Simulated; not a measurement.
# P30Sn10, a composed functional: a self-consistent calculation at fixed positions

Program: an electronic-structure code (development build), plane waves with its own PAW datasets. The cell is a slab in vacuum. It was generated, and needn't be a real material.

## Input

Lengths are in Å, energies in eV and positions fractional. Keys for the starting density, mixing and convergence are left out.

```yaml
crystal:
  lattice:
    - [7.472575, 0.0, 0.0]
    - [0.00034, -5.588664, 0.0]
    - [0.0, 0.0, 37.26204824]
  atoms:
    - { symbol: P, position: [0.524037, 0.842522, 0.28927558] }
    - { symbol: P, position: [0.029309, 0.97316, 0.39977522] }
    - { symbol: P, position: [0.507089, 0.08428, 0.50333309] }
    - { symbol: P, position: [0.058627, 0.165908, 0.62195875] }
    - { symbol: P, position: [0.543752, 0.295737, 0.7313585] }
    - { symbol: P, position: [0.72459, 0.287771, 0.23783613] }
    - { symbol: P, position: [0.264233, 0.3708, 0.34552215] }
    - { symbol: P, position: [0.73589, 0.470864, 0.46080721] }
    - { symbol: P, position: [0.264599, 0.556476, 0.56845147] }
    - { symbol: P, position: [0.766271, 0.697248, 0.67635546] }
    - { symbol: P, position: [0.973521, 0.813588, 0.29369018] }
    - { symbol: P, position: [0.480875, 0.000349, 0.40107471] }
    - { symbol: P, position: [0.003394, 0.075098, 0.505208] }
    - { symbol: P, position: [0.475258, 0.16126, 0.61502867] }
    - { symbol: P, position: [0.992785, 0.286151, 0.73053504] }
    - { symbol: P, position: [0.948601, 0.279654, 0.28030188] }
    - { symbol: P, position: [0.495059, 0.365141, 0.38214518] }
    - { symbol: P, position: [0.9766, 0.449387, 0.49257551] }
    - { symbol: P, position: [0.48056, 0.600845, 0.60658613] }
    - { symbol: P, position: [0.991394, 0.662665, 0.72180187] }
    - { symbol: P, position: [0.529637, 0.262359, 0.28127316] }
    - { symbol: P, position: [0.031414, 0.348935, 0.37884884] }
    - { symbol: P, position: [0.552159, 0.466109, 0.49886086] }
    - { symbol: P, position: [0.036681, 0.58857, 0.60610926] }
    - { symbol: P, position: [0.520574, 0.648845, 0.70241969] }
    - { symbol: P, position: [0.738195, 0.847714, 0.32617922] }
    - { symbol: P, position: [0.256439, 0.92418, 0.43724343] }
    - { symbol: P, position: [0.731044, 0.040295, 0.54982844] }
    - { symbol: P, position: [0.235967, 0.181793, 0.65869202] }
    - { symbol: P, position: [0.765747, 0.259074, 0.77188586] }
    - { symbol: Sn, position: [0.770436, 0.759495, 0.77158354] }
    - { symbol: Sn, position: [0.752466, 0.334485, 0.34073924] }
    - { symbol: Sn, position: [0.256739, 0.471766, 0.45198551] }
    - { symbol: Sn, position: [0.733154, 0.538309, 0.55362921] }
    - { symbol: Sn, position: [0.272607, 0.677749, 0.66980371] }
    - { symbol: Sn, position: [0.214535, 0.838713, 0.33880921] }
    - { symbol: Sn, position: [0.762565, 0.997833, 0.44065669] }
    - { symbol: Sn, position: [0.233042, 0.063354, 0.5563326] }
    - { symbol: Sn, position: [0.749628, 0.163538, 0.66455395] }
    - { symbol: Sn, position: [0.755791, 0.744869, 0.22811414] }
kpoints:
  mp_grid: { grid: [3, 3, 1], shift: [0.5, 0.0, 0.0] }
magnetization:
  spin_polarized: false
scf:
  occupations: { method: methfessel_paxton, width: 0.2083 }
  lower_state_search: "off"
hamiltonian:
  pseudopotentials: { kind: paw }
  xc: { exchange: slater, correlation: pbe }
efield:
  axis: 3
  dipole_correction: true
  amplitude: 0.186
basis:
  ecutwfc: 420
```

## Result

- Free energy: -79534.2966 eV per cell, -1988.3574 eV per atom (its zero depends on the PAW datasets)
- Energy extrapolated to zero smearing: -79534.3000 eV per cell
- Valence electrons: 290
- k-points at the start of the run: 5
- Spin: not polarised

Electrons near each atom are the smooth valence density's integral over a sphere (radii in Å: P 1.39, Sn 1.40). The spheres may overlap, only waves up to 11 Å⁻¹ are summed, and the values aren't ionic charges.

| Atom | Electrons |
|---|---|
| P 1 | 4.52 |
| P 2 | 4.66 |
| P 3 | 4.43 |
| P 4 | 4.82 |
| P 5 | 4.37 |
| P 6 | 4.59 |
| P 7 | 4.67 |
| P 8 | 4.90 |
| P 9 | 4.61 |
| P 10 | 4.58 |
| P 11 | 4.52 |
| P 12 | 4.68 |
| P 13 | 4.44 |
| P 14 | 4.24 |
| P 15 | 4.49 |
| P 16 | 4.21 |
| P 17 | 4.70 |
| P 18 | 4.74 |
| P 19 | 4.44 |
| P 20 | 4.61 |
| P 21 | 4.43 |
| P 22 | 4.68 |
| P 23 | 5.03 |
| P 24 | 4.33 |
| P 25 | 4.96 |
| P 26 | 4.74 |
| P 27 | 4.61 |
| P 28 | 4.20 |
| P 29 | 4.80 |
| P 30 | 4.49 |
| Sn 31 | 12.13 |
| Sn 32 | 12.35 |
| Sn 33 | 12.20 |
| Sn 34 | 12.23 |
| Sn 35 | 12.39 |
| Sn 36 | 12.25 |
| Sn 37 | 12.25 |
| Sn 38 | 12.20 |
| Sn 39 | 12.13 |
| Sn 40 | 12.10 |

Long-wave Fourier components of the smooth valence density, as its integral over the cell times exp(-iG·r), in electrons:

| h k l | d, Å | Re | Im |
|---|---|---|---|
| 0 0 1 | 37.262 | -163 | 1.78 |
| 0 0 2 | 18.631 | -23.0 | 2.21 |
| 0 0 3 | 12.421 | 42.2 | -4.16 |
| 0 0 4 | 9.316 | 14.9 | -0.51 |
| 1 0 0 | 7.473 | 1.87 | 35.4 |
| 0 0 5 | 7.452 | -12.7 | 3.66 |
| 1 0 1 | 7.327 | 4.81 | 4.85 |
| 1 0 -1 | 7.327 | -2.43 | 6.18 |
| 1 0 2 | 6.936 | -7.55 | -30.5 |
| 1 0 -2 | 6.936 | 0.11 | -40.8 |
| 1 0 3 | 6.403 | 0.81 | -19.2 |
| 1 0 -3 | 6.403 | 0.14 | -9.58 |
| 0 0 6 | 6.210 | 0.73 | -1.33 |
| 1 0 4 | 5.829 | 3.39 | 36.0 |

This state isn't known to be the ground state.
